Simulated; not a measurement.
# Si2Au2Yb, a composed functional: a self-consistent calculation at fixed positions

Program: an electronic-structure code (development build), plane waves with its own PAW datasets. The cell is a known structure type with other elements put in, then strained and with its atoms displaced. It was generated, and needn't be a real material.

## Input

Lengths are in Å, energies in eV and positions fractional. Keys for the starting density, mixing and convergence are left out.

```yaml
crystal:
  lattice:
    - [0.034712, 4.236395, -0.012263]
    - [4.242543, 0.034712, 0.006195]
    - [2.131165, 2.150324, -5.056973]
  atoms:
    - { symbol: Si, position: [0.373518, 0.343437, 0.216219] }
    - { symbol: Si, position: [0.66043, 0.595675, 0.780398] }
    - { symbol: Au, position: [0.725658, 0.222634, 0.516065] }
    - { symbol: Au, position: [0.234435, 0.701456, 0.52196] }
    - { symbol: Yb, position: [0.042023, 0.013551, 0.934956], spin: 1.0 }
kpoints:
  mp_grid: { grid: [3, 3, 2], shift: [0, 0, 0] }
magnetization:
  spin_polarized: true
scf:
  occupations: { method: fermi_dirac }
hamiltonian:
  pseudopotentials: { kind: paw }
  xc:
    exchange: pbe
    correlation: pbe
    exx: { coeff: 0.184, omega: 0.244 }
basis:
  ecutwfc: 420
```

## Result

The hybrid ran on the mesh above. Its free energy and density were then corrected to a 5×5×4 mesh, by adding the change that a PBE run showed between the two meshes.

- Free energy: -41370.9926 eV per cell, -8274.1985 eV per atom (its zero depends on the PAW datasets)
- Valence electrons: 70
- k-points at the start of the run: 10
- Spin: collinear
- Total spin moment of the cell: about 0.2 μB

Electrons near each atom are the smooth valence density's integral over a sphere (radii in Å: Si 1.40, Au 1.40, Yb 1.40). The spheres may overlap, only waves up to 11 Å⁻¹ are summed, and the values aren't ionic charges. The spin moments are the program's own, from other spheres that don't overlap.

| Atom | Electrons | Spin moment, μB |
|---|---|---|
| Si 1 | 3.54 | 0.00 |
| Si 2 | 3.89 | 0.00 |
| Au 3 | 18.09 | 0.00 |
| Au 4 | 18.14 | 0.00 |
| Yb 5 | 22.12 | 0.21 |

Long-wave Fourier components of the smooth valence density, as its integral over the cell times exp(-iG·r), in electrons:

| h k l | d, Å | Re | Im |
|---|---|---|---|
| 0 0 1 | 5.054 | -11.5 | 12.0 |
| 0 1 0 | 3.916 | 14.3 | -2.58 |
| 1 0 1 | 3.915 | 16.5 | 3.06 |
| 0 1 1 | 3.907 | 16.0 | 5.50 |
| 1 0 0 | 3.899 | 15.0 | -4.76 |
| 1 1 1 | 3.022 | -4.32 | -4.57 |
| 1 -1 0 | 2.973 | -4.94 | -0.94 |
| 1 0 2 | 2.644 | 11.8 | 8.14 |
| 0 1 -1 | 2.642 | 15.7 | -6.48 |
| 0 1 2 | 2.635 | 11.0 | 10.2 |
| 1 0 -1 | 2.629 | 12.7 | -9.50 |
| 1 1 2 | 2.596 | 34.2 | 9.38 |
| 1 1 0 | 2.591 | 32.8 | 2.08 |
| 1 -1 1 | 2.570 | 34.2 | -1.30 |

This state isn't known to be the ground state.
